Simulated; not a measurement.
# Mn2VGa, BLYP: a self-consistent calculation at fixed positions

Program: an electronic-structure code (development build), plane waves with its own PAW datasets. The cell is a slab in vacuum. It was generated, and needn't be a real material.

## Input

Lengths are in Å, energies in eV and positions fractional. Keys for the starting density, mixing and convergence are left out.

```yaml
crystal:
  lattice:
    - [4.439318, 0.0, 0.0]
    - [2.224656, 3.832774, 0.0]
    - [0.0, 0.0, 14.516748]
  atoms:
    - { symbol: Mn, position: [0.298081, 0.26858, 0.037052] }
    - { symbol: Mn, position: [0.956495, 0.958351, 0.160528] }
    - { symbol: V, position: [0.619136, 0.639213, 0.093135] }
    - { symbol: Ga, position: [0.307055, 0.291527, 0.219039] }
kpoints:
  mp_grid: { grid: [5, 5, 1], shift: [0.0, 0.0, 0.0] }
magnetization:
  spin_polarized: false
scf:
  occupations: { method: fermi_dirac }
  lower_state_search: "off"
hamiltonian:
  pseudopotentials: { kind: paw }
  xc: blyp
basis:
  ecutwfc: 420
```

## Result

- Free energy: -14518.5887 eV per cell, -3629.6472 eV per atom (its zero depends on the PAW datasets)
- Energy extrapolated to zero smearing: -14518.3911 eV per cell
- Valence electrons: 56
- k-points at the start of the run: 13
- Spin: not polarised

Electrons near each atom are the smooth valence density's integral over a sphere (radii in Å: Mn 1.40, V 1.40, Ga 1.40). The spheres may overlap, only waves up to 11 Å⁻¹ are summed, and the values aren't ionic charges.

| Atom | Electrons |
|---|---|
| Mn 1 | 14.13 |
| Mn 2 | 14.21 |
| V 3 | 11.90 |
| Ga 4 | 11.87 |

Long-wave Fourier components of the smooth valence density, as the integral over the cell of the density times exp(-iG·r), in electrons:

| h k l | d, Å | Re | Im |
|---|---|---|---|
| 0 0 1 | 14.517 | 35.2 | -35.4 |
| 0 0 2 | 7.258 | -0.08 | -34.4 |
| 0 0 3 | 4.839 | -11.0 | -11.2 |
| 1 1 0 | 3.844 | -9.39 | 7.07 |
| 1 0 0 | 3.839 | -2.78 | -11.0 |
| 0 1 0 | 3.833 | 1.28 | -11.0 |
| 1 1 1 | 3.716 | -0.34 | 3.37 |
| 1 1 -1 | 3.716 | -13.6 | -1.35 |
| 1 0 1 | 3.712 | -9.42 | -6.86 |
| 1 0 -1 | 3.712 | 1.78 | -4.20 |
| 0 1 1 | 3.706 | -6.45 | -8.65 |
| 0 1 -1 | 3.706 | 4.85 | -2.12 |
| 0 0 4 | 3.629 | -0.01 | -0.20 |
| 1 1 2 | 3.397 | -4.97 | -7.62 |

This state isn't known to be the ground state. Spin polarisation was switched off, and a magnetic state may lie much lower.
